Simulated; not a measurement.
# RuKO2, PBE with spin-orbit coupling: a self-consistent calculation at fixed positions

Program: an electronic-structure code (development build), plane waves with its own PAW datasets. The cell is a known structure type with other elements put in, then strained and with its atoms displaced. It was generated, and needn't be a real material.

## Input

Lengths are in Å, energies in eV and positions fractional. Keys for the starting density, mixing and convergence are left out.

```yaml
crystal:
  lattice:
    - [1.636873, 2.808063, -0.015936]
    - [-1.654681, 2.818345, -0.002141]
    - [-0.01919, -1.894475, 5.930849]
  atoms:
    - { symbol: Ru, position: [0.518694, 0.479988, 0.511073], spin: 2, spin_axis: [0.5036, 0.86392, -0.0049] }
    - { symbol: K, position: [0.91151, 0.031092, 0.984147] }
    - { symbol: O, position: [0.33378, 0.143935, 0.659239] }
    - { symbol: O, position: [0.738869, 0.881412, 0.318316] }
kpoints:
  mp_grid: { grid: [6, 6, 3], shift: [0.0, 0.5, 0.5] }
magnetization:
  noncollinear: true
  spin_orbit: true
scf:
  occupations: { method: fermi_dirac }
hamiltonian:
  pseudopotentials: { kind: paw_fr }
  xc: pbe
basis:
  ecutwfc: 420
```

## Result

- Free energy: -8550.9929 eV per cell, -2137.7482 eV per atom (its zero depends on the PAW datasets)
- Energy extrapolated to zero smearing: -8550.9521 eV per cell
- Valence electrons: 37
- k-points at the start of the run: 108
- Spin: spinor wavefunctions
- Total spin moment of the cell: about (-0.3, 0.7, -0.3) μB

Electrons near each atom are the smooth valence density's integral over a sphere (radii in Å: Ru 1.40, K 1.40, O 0.95). The spheres may overlap, only waves up to 11 Å⁻¹ are summed, and the values aren't ionic charges. The spin moments are the program's own, under a smooth weight round each atom that overlaps its neighbours', so an atom can show some of a neighbour's spin and they needn't add up to the total.

| Atom | Electrons | Spin moment (x, y, z), μB |
|---|---|---|
| Ru 1 | 15.41 | -0.23, 0.43, -0.21 |
| K 2 | 7.98 | 0.00, 0.00, 0.00 |
| O 3 | 5.71 | -0.06, 0.12, -0.06 |
| O 4 | 5.63 | -0.06, 0.11, -0.05 |

Long-wave Fourier components of the smooth valence density, as its integral over the cell times exp(-iG·r), in electrons:

| h k l | d, Å | Re | Im |
|---|---|---|---|
| 0 0 1 | 5.925 | -11.7 | 1.30 |
| 0 0 2 | 2.962 | 9.28 | -1.02 |
| 0 1 0 | 2.815 | 1.47 | -2.51 |
| 1 0 0 | 2.793 | -7.32 | 4.13 |
| 1 1 -1 | 2.781 | -3.98 | 0.35 |
| 0 1 -1 | 2.710 | 4.99 | 1.61 |
| 1 0 -1 | 2.708 | 7.26 | 3.34 |
| 1 1 0 | 2.677 | 5.77 | 3.90 |
| 0 1 1 | 2.403 | 14.0 | -0.01 |
| 1 1 -2 | 2.384 | 17.0 | -1.00 |
| 1 0 1 | 2.378 | 17.5 | -0.15 |
| 1 0 -2 | 2.227 | 2.58 | -1.31 |
| 0 1 -2 | 2.219 | -1.74 | -3.53 |
| 1 1 1 | 2.199 | 1.68 | 0.65 |

This state isn't known to be the ground state.
